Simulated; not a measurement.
# Ti2F10Ca2, PBE: a self-consistent calculation at fixed positions

Program: an electronic-structure code (development build), plane waves with its own PAW datasets. The cell matches entry 1545629 of the Crystallography Open Database, at 0.994 times its volume per atom.

## Input

Lengths are in Å, energies in eV and positions fractional. Keys for the starting density, mixing and convergence are left out.

```yaml
crystal:
  lattice:
    - [-6.16256936, 3.29982446, 3.47536275]
    - [2.89772883, -3.29982446, 3.47536275]
    - [6.16256936, 3.29982446, -3.47536275]
  atoms:
    - { symbol: Ti, position: [0.0, 0.0, 0.0] }
    - { symbol: Ti, position: [0.5, 0.5, 0.0] }
    - { symbol: F, position: [0.1596, 0.25, 0.9096] }
    - { symbol: F, position: [0.8404, 0.75, 0.0904] }
    - { symbol: F, position: [0.2427, 0.5531, 0.7118] }
    - { symbol: F, position: [0.6587, 0.9469, 0.6896] }
    - { symbol: F, position: [0.7573, 0.4469, 0.2882] }
    - { symbol: F, position: [0.3413, 0.0531, 0.3104] }
    - { symbol: F, position: [0.3687, 0.1604, 0.7505] }
    - { symbol: F, position: [0.0901, 0.3396, 0.2083] }
    - { symbol: F, position: [0.6313, 0.8396, 0.2495] }
    - { symbol: F, position: [0.9099, 0.6604, 0.7917] }
    - { symbol: Ca, position: [0.7918, 0.25, 0.5418] }
    - { symbol: Ca, position: [0.2082, 0.75, 0.4582] }
kpoints:
  mp_grid: { grid: [4, 4, 4], shift: [0.0, 0.5, 0.0] }
magnetization:
  spin_polarized: true
scf:
  occupations: { method: fermi_dirac }
hamiltonian:
  pseudopotentials: { kind: paw }
  xc: pbe
basis:
  ecutwfc: 420
```

## Result

- Free energy: -16739.0912 eV per cell, -1195.6494 eV per atom (its zero depends on the PAW datasets)
- Energy extrapolated to zero smearing: -16739.0364 eV per cell
- Valence electrons: 114
- k-points at the start of the run: 20
- Spin: collinear
- Total spin moment of the cell: about 2.0 μB

Electrons near each atom are the smooth valence density's integral over a sphere (radii in Å: Ti 1.40, F 0.96, Ca 1.40). The spheres may overlap, only waves up to 11 Å⁻¹ are summed, and the values aren't ionic charges. The spin moments are the program's own, from other spheres that don't overlap.

| Atom | Electrons | Spin moment, μB |
|---|---|---|
| Ti 1 | 11.74 | 0.67 |
| Ti 2 | 11.74 | 0.67 |
| F 3 | 6.77 | 0.01 |
| F 4 | 6.77 | 0.01 |
| F 5 | 6.74 | 0.01 |
| F 6 | 6.74 | 0.01 |
| F 7 | 6.74 | 0.01 |
| F 8 | 6.74 | 0.01 |
| F 9 | 6.75 | -0.01 |
| F 10 | 6.75 | -0.01 |
| F 11 | 6.75 | -0.01 |
| F 12 | 6.75 | -0.01 |
| Ca 13 | 8.52 | 0.00 |
| Ca 14 | 8.52 | 0.00 |

Long-wave Fourier components of the smooth valence density, as its integral over the cell times exp(-iG·r), in electrons:

| h k l | d, Å | Re | Im |
|---|---|---|---|
| 0 0 1 | 5.141 | 10.7 | 0.00 |
| 1 -1 0 | 5.141 | 10.7 | 0.00 |
| 0 1 -1 | 4.786 | -6.47 | 0.00 |
| 1 0 0 | 4.786 | 6.47 | 0.00 |
| 1 -1 -1 | 4.100 | 44.2 | 0.00 |
| 1 0 -2 | 3.693 | -4.45 | 0.00 |
| 2 -1 -1 | 3.693 | 4.45 | 0.00 |
| 2 0 -2 | 3.479 | 15.5 | 0.00 |
| 1 1 -1 | 3.475 | 16.2 | 0.00 |
| 1 1 -2 | 3.319 | 34.0 | 0.00 |
| 2 0 -1 | 3.319 | 34.0 | 0.00 |
| 1 -1 1 | 3.300 | 34.1 | 0.00 |
| 0 1 -2 | 2.982 | -2.98 | 0.00 |
| 2 -1 0 | 2.982 | 2.98 | 0.00 |

This state isn't known to be the ground state.
